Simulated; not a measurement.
# PdCl4Lu2, PBE with spin-orbit coupling: a self-consistent calculation at fixed positions

Program: an electronic-structure code (development build), plane waves with its own PAW datasets. The cell is a known structure type with other elements put in, at an estimated volume. It was generated, and needn't be a real material.

## Input

Lengths are in Å, energies in eV and positions fractional. Keys for the starting density, mixing and convergence are left out.

```yaml
crystal:
  lattice:
    - [7.072039, 0.0, 0.0]
    - [0.0, 7.072039, 0.0]
    - [0.0, 0.0, 4.227624]
  atoms:
    - { symbol: Pd, position: [0.0, 0.0, 0.0], spin: 1, spin_axis: [0.0, 0.0, 1.0] }
    - { symbol: Cl, position: [0.2278, 0.2278, 0.0] }
    - { symbol: Cl, position: [0.7722, 0.2278, 0.0] }
    - { symbol: Cl, position: [0.7722, 0.7722, 0.0] }
    - { symbol: Cl, position: [0.2278, 0.7722, 0.0] }
    - { symbol: Lu, position: [0.0, 0.5, 0.5] }
    - { symbol: Lu, position: [0.5, 0.0, 0.5] }
kpoints:
  mp_grid: { grid: [3, 3, 4], shift: [0.0, 0.0, 0.0] }
magnetization:
  noncollinear: true
  spin_orbit: true
scf:
  occupations: { method: gaussian, width: 0.0444 }
hamiltonian:
  pseudopotentials: { kind: paw_fr }
  xc: pbe
basis:
  ecutwfc: 420
```

## Result

- Free energy: -40794.9399 eV per cell, -5827.8486 eV per atom (its zero depends on the PAW datasets)
- Energy extrapolated to zero smearing: -40794.9364 eV per cell
- Valence electrons: 96
- k-points at the start of the run: 9
- Spin: spinor wavefunctions
- Total spin moment of the cell: about (0.0, 0.0, -0.3) μB

Electrons near each atom are the smooth valence density's integral over a sphere (radii in Å: Pd 1.40, Cl 1.28, Lu 1.40). The spheres may overlap, only waves up to 11 Å⁻¹ are summed, and the values aren't ionic charges. The spin moments are the program's own, under a smooth weight round each atom that overlaps its neighbours', so an atom can show some of a neighbour's spin and they needn't add up to the total.

| Atom | Electrons | Spin moment (x, y, z), μB |
|---|---|---|
| Pd 1 | 17.62 | 0.00, 0.00, 0.30 |
| Cl 2 | 6.25 | 0.00, 0.00, 0.03 |
| Cl 3 | 6.25 | 0.00, 0.00, 0.03 |
| Cl 4 | 6.25 | 0.00, 0.00, 0.03 |
| Cl 5 | 6.25 | 0.00, 0.00, 0.03 |
| Lu 6 | 22.52 | 0.00, 0.00, -0.10 |
| Lu 7 | 22.52 | 0.00, 0.00, -0.10 |

Long-wave Fourier components of the smooth valence density, as its integral over the cell times exp(-iG·r), in electrons:

| h k l | d, Å | Re | Im |
|---|---|---|---|
| 0 1 0 | 7.072 | 19.9 | 0.00 |
| 1 0 0 | 7.072 | 19.9 | 0.00 |
| 1 1 0 | 5.001 | -26.3 | 0.00 |
| 1 -1 0 | 5.001 | -26.3 | 0.00 |
| 0 0 1 | 4.228 | -5.66 | 0.00 |
| 0 1 1 | 3.629 | 15.6 | 0.00 |
| 0 1 -1 | 3.629 | 15.6 | 0.00 |
| 1 0 1 | 3.629 | 15.6 | 0.00 |
| 1 0 -1 | 3.629 | 15.6 | 0.00 |
| 0 2 0 | 3.536 | 33.9 | 0.00 |
| 2 0 0 | 3.536 | 33.9 | 0.00 |
| 1 1 1 | 3.228 | 48.0 | 0.00 |
| 1 1 -1 | 3.228 | 48.0 | 0.00 |
| 1 -1 1 | 3.228 | 48.0 | 0.00 |

A later search on this cell and these settings reached a state 1.0 meV per atom lower, so the state above isn't the ground state.
